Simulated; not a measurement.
# KYCo2O5, revPBE: a self-consistent calculation at fixed positions

Program: an electronic-structure code (development build), plane waves with its own PAW datasets. The cell is a known structure type with other elements put in, at an estimated volume. It was generated, and needn't be a real material.

## Input

Lengths are in Å, energies in eV and positions fractional. Keys for the starting density, mixing and convergence are left out.

```yaml
crystal:
  lattice:
    - [3.89485601, 0.0, 0.0]
    - [0.0, 3.89485601, 0.0]
    - [0.0, 0.0, 7.50742956]
  atoms:
    - { symbol: K, position: [0.0, 0.0, 0.0] }
    - { symbol: "Y", position: [0.0, 0.0, 0.5] }
    - { symbol: Co, position: [0.5, 0.5, 0.2593] }
    - { symbol: Co, position: [0.5, 0.5, 0.7407] }
    - { symbol: O, position: [0.5, 0.5, 0.0] }
    - { symbol: O, position: [0.0, 0.5, 0.3122] }
    - { symbol: O, position: [0.5, 0.0, 0.3122] }
    - { symbol: O, position: [0.0, 0.5, 0.6878] }
    - { symbol: O, position: [0.5, 0.0, 0.6878] }
kpoints:
  mp_grid: { grid: [5, 5, 3], shift: [0.5, 0.5, 0.5] }
magnetization:
  spin_polarized: false
scf:
  occupations: { method: fermi_dirac, width: 0.0461 }
  lower_state_search: "off"
hamiltonian:
  pseudopotentials: { kind: paw }
  xc: revpbe
basis:
  ecutwfc: 420
```

## Result

- Free energy: -18499.5383 eV per cell, -2055.5043 eV per atom (its zero depends on the PAW datasets)
- Energy extrapolated to zero smearing: -18499.5018 eV per cell
- Valence electrons: 84
- k-points at the start of the run: 12
- Spin: not polarised

Electrons near each atom are the smooth valence density's integral over a sphere (radii in Å: K 1.40, Y 1.40, Co 1.39, O 0.95). The spheres may overlap, only waves up to 11 Å⁻¹ are summed, and the values aren't ionic charges.

| Atom | Electrons |
|---|---|
| K 1 | 7.85 |
| Y 2 | 8.89 |
| Co 3 | 16.99 |
| Co 4 | 16.99 |
| O 5 | 5.56 |
| O 6 | 5.65 |
| O 7 | 5.65 |
| O 8 | 5.65 |
| O 9 | 5.65 |

Long-wave Fourier components of the smooth valence density, as its integral over the cell times exp(-iG·r), in electrons:

| h k l | d, Å | Re | Im |
|---|---|---|---|
| 0 0 1 | 7.507 | -6.28 | 0.00 |
| 0 1 0 | 3.895 | -19.8 | 0.00 |
| 1 0 0 | 3.895 | -19.8 | 0.00 |
| 0 0 2 | 3.754 | -23.9 | 0.00 |
| 0 1 1 | 3.457 | -3.74 | 0.00 |
| 0 1 -1 | 3.457 | -3.74 | 0.00 |
| 1 0 1 | 3.457 | -3.74 | 0.00 |
| 1 0 -1 | 3.457 | -3.74 | 0.00 |
| 1 1 0 | 2.754 | 20.4 | 0.00 |
| 1 -1 0 | 2.754 | 20.4 | 0.00 |
| 0 1 2 | 2.703 | 28.5 | 0.00 |
| 0 1 -2 | 2.703 | 28.5 | 0.00 |
| 1 0 2 | 2.703 | 28.5 | 0.00 |
| 1 0 -2 | 2.703 | 28.5 | 0.00 |

This state isn't known to be the ground state.
